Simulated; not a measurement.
# Ba2CaTeO6, r2SCAN: a self-consistent calculation at fixed positions

Program: an electronic-structure code (development build), plane waves with its own PAW datasets. The cell is strained, with displaced atoms. It was generated, and needn't be a real material.

## Input

Lengths are in Å, energies in eV and positions fractional. Keys for the starting density, mixing and convergence are left out.

```yaml
crystal:
  lattice:
    - [0.060724, 4.238285, 4.200663]
    - [4.228041, -0.028705, 4.290092]
    - [4.112409, 4.212082, 0.086926]
  atoms:
    - { symbol: Ba, position: [0.227638, 0.251286, 0.281978] }
    - { symbol: Ba, position: [0.71689, 0.763019, 0.755367] }
    - { symbol: Ca, position: [0.980798, 0.990079, 0.02989] }
    - { symbol: Te, position: [0.497844, 0.481788, 0.524155] }
    - { symbol: O, position: [0.734726, 0.250143, 0.254541] }
    - { symbol: O, position: [0.267483, 0.741113, 0.310202] }
    - { symbol: O, position: [0.297361, 0.753459, 0.705642] }
    - { symbol: O, position: [0.72946, 0.262905, 0.73625] }
    - { symbol: O, position: [0.296456, 0.254621, 0.724584] }
    - { symbol: O, position: [0.724906, 0.735766, 0.287526] }
kpoints:
  mp_grid: { grid: [4, 4, 4], shift: [0.0, 0.0, 0.5] }
magnetization:
  spin_polarized: false
scf:
  occupations: { method: fermi_dirac, width: 0.02 }
  lower_state_search: "off"
hamiltonian:
  pseudopotentials: { kind: paw }
  xc: r2scan
basis:
  ecutwfc: 500
```

## Result

- Free energy: -24166.0810 eV per cell, -2416.6081 eV per atom (its zero depends on the PAW datasets)
- Energy extrapolated to zero smearing: -24166.0810 eV per cell
- Valence electrons: 82
- k-points at the start of the run: 32
- Spin: not polarised

Electrons near each atom are the smooth valence density's integral over a sphere (radii in Å: Ba 1.40, Ca 1.40, Te 1.40, O 0.95). The spheres may overlap, only waves up to 11 Å⁻¹ are summed, and the values aren't ionic charges.

| Atom | Electrons |
|---|---|
| Ba 1 | 7.36 |
| Ba 2 | 7.37 |
| Ca 3 | 8.89 |
| Te 4 | 15.44 |
| O 5 | 5.74 |
| O 6 | 5.78 |
| O 7 | 5.79 |
| O 8 | 5.80 |
| O 9 | 5.85 |
| O 10 | 5.74 |

Long-wave Fourier components of the smooth valence density, as its integral over the cell times exp(-iG·r), in electrons:

| h k l | d, Å | Re | Im |
|---|---|---|---|
| 0 1 0 | 4.932 | -5.43 | -0.86 |
| 1 1 1 | 4.888 | -7.05 | 0.83 |
| 1 0 0 | 4.792 | -11.0 | 1.09 |
| 0 0 1 | 4.752 | -11.9 | 0.72 |
| 1 0 1 | 4.239 | 18.9 | -2.19 |
| 1 1 0 | 4.199 | 18.2 | 0.52 |
| 0 1 1 | 4.137 | 18.0 | -2.48 |
| 1 2 1 | 3.011 | 12.2 | -0.10 |
| 0 1 -1 | 2.984 | 12.4 | 1.30 |
| 2 1 1 | 2.983 | 13.2 | 3.44 |
| 1 -1 0 | 2.980 | 12.3 | 0.60 |
| 1 1 2 | 2.942 | 13.2 | -3.28 |
| 1 0 -1 | 2.887 | 12.5 | 8.45 |
| 1 -1 1 | 2.568 | -0.77 | 0.91 |

This state isn't known to be the ground state.
